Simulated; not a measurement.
# FeCl2, a composed functional: a self-consistent calculation at fixed positions

Program: an electronic-structure code (development build), plane waves with its own PAW datasets. The cell is a known structure type with other elements put in, at an estimated volume. It was generated, and needn't be a real material.

## Input

Lengths are in Å, energies in eV and positions fractional. Keys for the starting density, mixing and convergence are left out.

```yaml
crystal:
  lattice:
    - [3.503028, 0.0, 0.0]
    - [-1.751514, 3.033714, 0.0]
    - [0.0, -2.022472, 5.711416]
  atoms:
    - { symbol: Fe, position: [0.0, 0.0, 0.0], spin: 4.0 }
    - { symbol: Cl, position: [0.25, 0.5, 0.75], spin: 0.0 }
    - { symbol: Cl, position: [0.75, 0.5, 0.25], spin: 0.0 }
kpoints:
  mp_grid: { grid: [6, 6, 3], shift: [0, 0, 0] }
magnetization:
  spin_polarized: true
scf:
  occupations: { method: fermi_dirac }
hamiltonian:
  pseudopotentials: { kind: paw }
  xc: { exchange: pbesol, correlation: pbesol, exx: { coeff: 0.119 } }
basis:
  ecutwfc: 420
```

## Result

- Free energy: -6582.6687 eV per cell, -2194.2229 eV per atom (its zero depends on the PAW datasets)
- Energy extrapolated to zero smearing: -6582.6685 eV per cell
- Valence electrons: 30
- k-points at the start of the run: 34
- Spin: collinear
- Total spin moment of the cell: about 4.0 μB

Electrons near each atom are the smooth valence density's integral over a sphere (radii in Å: Fe 1.40, Cl 1.28). The spheres may overlap, only waves up to 11 Å⁻¹ are summed, and the values aren't ionic charges. The spin moments are the program's own, from other spheres that don't overlap.

| Atom | Electrons | Spin moment, μB |
|---|---|---|
| Fe 1 | 15.15 | 3.54 |
| Cl 2 | 6.25 | 0.13 |
| Cl 3 | 6.25 | 0.13 |

Long-wave Fourier components of the smooth valence density, as its integral over the cell times exp(-iG·r), in electrons:

| h k l | d, Å | Re | Im |
|---|---|---|---|
| 0 0 1 | 5.711 | 14.2 | 0.00 |
| 0 1 -1 | 2.987 | 11.2 | 0.00 |
| 1 0 0 | 2.987 | 11.2 | 0.00 |
| 1 -1 0 | 2.987 | 11.2 | 0.00 |
| 0 1 0 | 2.860 | 4.54 | 0.00 |
| 1 0 -1 | 2.860 | 4.44 | 0.00 |
| 1 -1 1 | 2.860 | 4.44 | 0.00 |
| 0 0 2 | 2.856 | 4.57 | 0.00 |
| 0 1 -2 | 2.476 | 14.9 | 0.00 |
| 1 0 1 | 2.476 | 15.1 | 0.00 |
| 1 -1 -1 | 2.476 | 15.1 | 0.00 |
| 0 1 1 | 2.272 | 9.47 | 0.00 |
| 1 0 -2 | 2.272 | 9.29 | 0.00 |
| 1 -1 2 | 2.272 | 9.29 | 0.00 |

This state isn't known to be the ground state.
